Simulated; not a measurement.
# Mn6Ge6Zr, a composed functional: a self-consistent calculation at fixed positions

Program: an electronic-structure code (development build), plane waves with its own PAW datasets. The cell is a slab in vacuum. It was generated, and needn't be a real material.

## Input

Lengths are in Å, energies in eV and positions fractional. Keys for the starting density, mixing and convergence are left out.

```yaml
crystal:
  lattice:
    - [5.099523, 0.0, 0.0]
    - [2.581565, 4.307792, 0.0]
    - [0.0, 0.0, 16.644506]
  atoms:
    - { symbol: Mn, position: [0.485073, 0.553676, 0.220185] }
    - { symbol: Mn, position: [0.479529, 0.074073, 0.222126] }
    - { symbol: Mn, position: [0.979011, 0.56347, 0.223545] }
    - { symbol: Mn, position: [0.963773, 0.621816, 0.463134] }
    - { symbol: Mn, position: [0.465686, 0.123735, 0.465701] }
    - { symbol: Mn, position: [0.463183, 0.613335, 0.465113] }
    - { symbol: Ge, position: [0.307361, 0.421261, 0.343264] }
    - { symbol: Ge, position: [0.628073, 0.755256, 0.344933] }
    - { symbol: Zr, position: [0.980041, 0.087102, 0.341596] }
    - { symbol: Ge, position: [0.980982, 0.044041, 0.177703] }
    - { symbol: Ge, position: [0.999249, 0.011786, 0.021447] }
    - { symbol: Ge, position: [0.325119, 0.359685, 0.10314] }
    - { symbol: Ge, position: [0.655321, 0.701659, 0.099515] }
kpoints:
  mp_grid: { grid: [4, 4, 1], shift: [0.5, 0.5, 0.0] }
magnetization:
  spin_polarized: false
scf:
  occupations: { method: fermi_dirac }
  lower_state_search: "off"
hamiltonian:
  pseudopotentials: { kind: paw }
  xc:
    exchange: { pbe: { weight: 1.0, kappa: 1.088, mu: 0.1396 } }
    correlation: lda
basis:
  ecutwfc: 420
```

## Result

- Free energy: -53316.2273 eV per cell, -4101.2483 eV per atom (its zero depends on the PAW datasets)
- Energy extrapolated to zero smearing: -53315.8769 eV per cell
- Valence electrons: 186
- k-points at the start of the run: 8
- Spin: not polarised

Electrons near each atom are the smooth valence density's integral over a sphere (radii in Å: Mn 1.40, Ge 1.40, Zr 1.40). The spheres may overlap, only waves up to 11 Å⁻¹ are summed, and the values aren't ionic charges.

| Atom | Electrons |
|---|---|
| Mn 1 | 15.08 |
| Mn 2 | 15.12 |
| Mn 3 | 15.06 |
| Mn 4 | 14.56 |
| Mn 5 | 14.57 |
| Mn 6 | 14.55 |
| Ge 7 | 13.44 |
| Ge 8 | 13.42 |
| Zr 9 | 10.00 |
| Ge 10 | 13.25 |
| Ge 11 | 12.55 |
| Ge 12 | 13.03 |
| Ge 13 | 12.95 |

Long-wave Fourier components of the smooth valence density, as the integral over the cell of the density times exp(-iG·r), in electrons:

| h k l | d, Å | Re | Im |
|---|---|---|---|
| 0 0 1 | 16.645 | -15.4 | -117 |
| 0 0 2 | 8.322 | -3.66 | -1.28 |
| 0 0 3 | 5.548 | -27.0 | -22.0 |
| 1 1 0 | 4.403 | -13.4 | 10.9 |
| 1 0 0 | 4.374 | -17.2 | -4.57 |
| 0 1 0 | 4.308 | -12.6 | 11.2 |
| 1 1 1 | 4.256 | 21.9 | 4.18 |
| 1 1 -1 | 4.256 | 10.7 | -17.9 |
| 1 0 1 | 4.231 | 16.2 | 16.1 |
| 1 0 -1 | 4.231 | 20.7 | -9.48 |
| 0 1 1 | 4.170 | 20.6 | 2.66 |
| 0 1 -1 | 4.170 | 11.3 | -19.7 |
| 0 0 4 | 4.161 | 17.8 | 23.3 |
| 1 1 2 | 3.892 | 1.12 | -2.01 |

This state isn't known to be the ground state. Spin polarisation was switched off, and a magnetic state may lie much lower.
